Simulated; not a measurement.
# PtNiF6, PBE +U: a self-consistent calculation at fixed positions

Program: an electronic-structure code (development build), plane waves with its own PAW datasets. The cell is a known structure type with other elements put in, then strained and with its atoms displaced. It was generated, and needn't be a real material.

## Input

Lengths are in Å, energies in eV and positions fractional. Keys for the starting density, mixing and convergence are left out.

```yaml
crystal:
  lattice:
    - [5.042336, -0.008502, -0.016693]
    - [-2.528532, 4.340104, -0.02156]
    - [-0.01046, -2.922359, 4.637136]
  atoms:
    - { symbol: Pt, position: [0.002102, 0.005129, 0.997174] }
    - { symbol: Ni, position: [0.518665, 0.012027, 0.490378] }
    - { symbol: F, position: [0.253958, 0.899486, 0.753038] }
    - { symbol: F, position: [0.889759, 0.142442, 0.772285] }
    - { symbol: F, position: [0.637046, 0.504084, 0.743135] }
    - { symbol: F, position: [0.761999, 0.13276, 0.251159] }
    - { symbol: F, position: [0.116347, 0.906087, 0.24384] }
    - { symbol: F, position: [0.359418, 0.484831, 0.233747] }
kpoints:
  mp_grid: { grid: [4, 5, 4], shift: [0.5, 0.0, 0.5] }
magnetization:
  spin_polarized: true
scf:
  occupations: { method: cold, width: 0.0109 }
hamiltonian:
  pseudopotentials: { kind: paw }
  xc: pbe
  hubbard:
    projectors: all-electron-ortho-atomic
    sites: [{ species: Ni, l: d, u_eff: 6.9 }]
basis:
  ecutwfc: 420
```

## Result

- Free energy: -23206.6053 eV per cell, -2900.8257 eV per atom (its zero depends on the PAW datasets)
- Energy extrapolated to zero smearing: -23206.6053 eV per cell
- Valence electrons: 78
- k-points at the start of the run: 40
- Spin: collinear
- Total spin moment of the cell: about 2.0 μB

Electrons near each atom are the smooth valence density's integral over a sphere (radii in Å: Pt 1.40, Ni 1.38, F 0.96). The spheres may overlap, only waves up to 11 Å⁻¹ are summed, and the values aren't ionic charges. The spin moments are the program's own, from other spheres that don't overlap.

| Atom | Electrons | Spin moment, μB |
|---|---|---|
| Pt 1 | 18.08 | 0.02 |
| Ni 2 | 17.56 | 1.73 |
| F 3 | 6.74 | 0.02 |
| F 4 | 6.79 | 0.02 |
| F 5 | 6.77 | 0.02 |
| F 6 | 6.76 | 0.02 |
| F 7 | 6.81 | 0.02 |
| F 8 | 6.79 | 0.02 |

Eigenvalues of the Hubbard occupation matrices (spin up; spin down):

- Ni 2 3d: 0.99 0.99 1.00 1.00 1.00; 0.08 0.09 1.00 1.00 1.00

Long-wave Fourier components of the smooth valence density, as its integral over the cell times exp(-iG·r), in electrons:

| h k l | d, Å | Re | Im |
|---|---|---|---|
| 0 0 1 | 4.617 | 0.09 | -0.68 |
| 1 -1 0 | 4.162 | 0.12 | 0.44 |
| 0 1 -1 | 4.154 | -0.48 | 1.40 |
| 1 0 0 | 4.137 | 0.02 | 1.31 |
| 1 0 -1 | 3.706 | 32.1 | -2.77 |
| 1 -1 1 | 3.695 | 32.9 | 0.54 |
| 0 1 0 | 3.652 | 32.1 | -4.12 |
| 0 1 -2 | 2.724 | 16.1 | -3.28 |
| 1 -1 -1 | 2.711 | 17.3 | 0.76 |
| 1 0 1 | 2.693 | 18.4 | -1.58 |
| 2 -1 0 | 2.521 | 9.06 | -2.54 |
| 1 -2 1 | 2.511 | 7.18 | -0.13 |
| 1 1 -1 | 2.504 | 6.61 | -2.53 |
| 1 0 -2 | 2.350 | -3.06 | 1.07 |

This state isn't known to be the ground state.
